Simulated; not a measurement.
# Fe2C2O6, PBE +U: a self-consistent calculation at fixed positions

Program: an electronic-structure code (development build), plane waves with its own PAW datasets. The cell matches entry 9015685 of the Crystallography Open Database, at 1.011 times its volume per atom.

## Input

Lengths are in Å, energies in eV and positions fractional. Keys for the starting density, mixing and convergence are left out.

```yaml
crystal:
  lattice:
    - [2.17949452, 1.25833565, 4.18100619]
    - [-2.17949452, 1.25833565, 4.18100619]
    - [0.0, -2.51666127, 4.18100619]
  atoms:
    - { symbol: Fe, position: [0.0, 0.0, 0.0] }
    - { symbol: Fe, position: [0.5, 0.5, 0.5] }
    - { symbol: C, position: [0.25, 0.25, 0.25] }
    - { symbol: C, position: [0.75, 0.75, 0.75] }
    - { symbol: O, position: [0.5401, 0.9599, 0.25] }
    - { symbol: O, position: [0.25, 0.5401, 0.9599] }
    - { symbol: O, position: [0.9599, 0.25, 0.5401] }
    - { symbol: O, position: [0.4599, 0.0401, 0.75] }
    - { symbol: O, position: [0.75, 0.4599, 0.0401] }
    - { symbol: O, position: [0.0401, 0.75, 0.4599] }
kpoints:
  mp_grid: { grid: [5, 5, 5], shift: [0.0, 0.0, 0.0] }
magnetization:
  spin_polarized: true
scf:
  occupations: { method: fermi_dirac }
hamiltonian:
  pseudopotentials: { kind: paw }
  xc: pbe
  hubbard:
    projectors: all-electron-ortho-atomic
    sites: [{ species: Fe, l: d, u_eff: 5.3 }]
basis:
  ecutwfc: 420
```

## Result

- Free energy: -12856.2720 eV per cell, -1285.6272 eV per atom (its zero depends on the PAW datasets)
- Energy extrapolated to zero smearing: -12856.2720 eV per cell
- Valence electrons: 76
- k-points at the start of the run: 19
- Spin: collinear, with every site's spin moment under 0.01 μB

Electrons near each atom are the smooth valence density's integral over a sphere (radii in Å: Fe 1.40, C 1.06, O 0.95). The spheres may overlap, only waves up to 11 Å⁻¹ are summed, and the values aren't ionic charges.

| Atom | Electrons |
|---|---|
| Fe 1 | 17.51 |
| Fe 2 | 17.51 |
| C 3 | 6.27 |
| C 4 | 6.27 |
| O 5 | 6.15 |
| O 6 | 6.15 |
| O 7 | 6.15 |
| O 8 | 6.15 |
| O 9 | 6.15 |
| O 10 | 6.15 |

Long-wave Fourier components of the smooth valence density, as its integral over the cell times exp(-iG·r), in electrons:

| h k l | d, Å | Re | Im |
|---|---|---|---|
| 0 1 1 | 3.234 | 14.8 | 0.00 |
| 1 0 1 | 3.234 | 14.8 | 0.00 |
| 1 1 0 | 3.234 | 14.8 | 0.00 |
| 1 2 1 | 2.412 | 26.7 | 0.00 |
| 2 1 1 | 2.412 | 26.7 | 0.00 |
| 1 1 2 | 2.412 | 26.7 | 0.00 |
| 1 -1 0 | 2.179 | 11.6 | 0.00 |
| 1 0 -1 | 2.179 | 11.6 | 0.00 |
| 0 1 -1 | 2.179 | 11.6 | 0.00 |
| 2 2 2 | 2.091 | -4.21 | 0.00 |
| 2 0 1 | 1.933 | -14.1 | 0.00 |
| 0 1 2 | 1.933 | -14.1 | 0.00 |
| 0 2 1 | 1.933 | 14.1 | 0.00 |
| 1 0 2 | 1.933 | 14.1 | 0.00 |

This state isn't known to be the ground state.
